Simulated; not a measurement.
# C6H12, r2SCAN: a self-consistent calculation at fixed positions

Program: an electronic-structure code (development build), plane waves with its own PAW datasets. The system is an isolated atom, molecule or cluster in a periodic box.

## Input

Lengths are in Å, energies in eV and positions fractional. Keys for the starting density, mixing and convergence are left out.

```yaml
crystal:
  lattice:
    - [13.265506, 0.0, 0.0]
    - [0.0, 16.428138, 0.0]
    - [0.0, 0.0, 13.263569]
  atoms:
    - { symbol: C, position: [0.515778629, 0.416818659, 0.500183046] }
    - { symbol: C, position: [0.559980232, 0.387595853, 0.581017344] }
    - { symbol: C, position: [0.539869508, 0.501113312, 0.458575002] }
    - { symbol: C, position: [0.50657734, 0.563241105, 0.539988315] }
    - { symbol: C, position: [0.499098321, 0.647523318, 0.488826072] }
    - { symbol: C, position: [0.438891696, 0.362411382, 0.442499652] }
    - { symbol: H, position: [0.613265556, 0.423576924, 0.619028908] }
    - { symbol: H, position: [0.543027749, 0.326800492, 0.608021645] }
    - { symbol: H, position: [0.501732697, 0.511742322, 0.391053406] }
    - { symbol: H, position: [0.619084549, 0.505913191, 0.448863224] }
    - { symbol: H, position: [0.56181486, 0.566580446, 0.600042078] }
    - { symbol: H, position: [0.4344395, 0.546566309, 0.568021934] }
    - { symbol: H, position: [0.434004714, 0.649196847, 0.444955418] }
    - { symbol: H, position: [0.559929077, 0.655336084, 0.441332539] }
    - { symbol: H, position: [0.501366702, 0.692415758, 0.545426431] }
    - { symbol: H, position: [0.380915451, 0.348394736, 0.494178001] }
    - { symbol: H, position: [0.473702898, 0.307584242, 0.415533491] }
    - { symbol: H, position: [0.406663256, 0.398099976, 0.380971092] }
kpoints:
  mp_grid: { grid: [1, 1, 1], shift: [0.0, 0.0, 0.0] }
magnetization:
  spin_polarized: false
scf:
  occupations: { method: fermi_dirac }
  lower_state_search: "off"
hamiltonian:
  pseudopotentials: { kind: paw }
  xc: r2scan
basis:
  ecutwfc: 500
```

## Result

- Free energy: -1702.8465 eV per cell, -94.6026 eV per atom (its zero depends on the PAW datasets)
- Energy extrapolated to zero smearing: -1702.8465 eV per cell
- Valence electrons: 36
- k-points at the start of the run: 1
- Spin: not polarised

Electrons near each atom are the smooth valence density's integral over a sphere (radii in Å: C 1.06, H 0.66). The spheres may overlap, only waves up to 11 Å⁻¹ are summed, and the values aren't ionic charges.

| Atom | Electrons |
|---|---|
| C 1 | 4.64 |
| C 2 | 4.70 |
| C 3 | 4.73 |
| C 4 | 4.65 |
| C 5 | 4.79 |
| C 6 | 4.66 |
| H 7 | 0.93 |
| H 8 | 0.88 |
| H 9 | 0.95 |
| H 10 | 0.92 |
| H 11 | 0.90 |
| H 12 | 0.93 |
| H 13 | 0.95 |
| H 14 | 0.96 |
| H 15 | 0.93 |
| H 16 | 0.92 |
| H 17 | 0.90 |
| H 18 | 0.88 |

Long-wave Fourier components of the smooth valence density, as its integral over the cell times exp(-iG·r), in electrons:

| h k l | d, Å | Re | Im |
|---|---|---|---|
| 0 1 0 | 16.428 | -27.2 | -3.16 |
| 1 0 0 | 13.265 | -33.1 | 1.64 |
| 0 0 1 | 13.264 | -32.5 | -0.02 |
| 1 1 0 | 10.321 | 24.5 | 0.41 |
| 1 -1 0 | 10.321 | 25.5 | -4.35 |
| 0 1 1 | 10.320 | 24.6 | 2.12 |
| 0 1 -1 | 10.320 | 24.5 | 2.44 |
| 1 0 1 | 9.379 | 28.1 | -1.33 |
| 1 0 -1 | 9.379 | 31.8 | -1.37 |
| 0 2 0 | 8.214 | 8.33 | 4.51 |
| 1 1 1 | 8.145 | -20.8 | 1.61 |
| 1 1 -1 | 8.145 | -23.3 | -1.47 |
| 1 -1 1 | 8.145 | -22.0 | 2.06 |
| 1 -1 -1 | 8.145 | -24.4 | 4.59 |

This state isn't known to be the ground state.
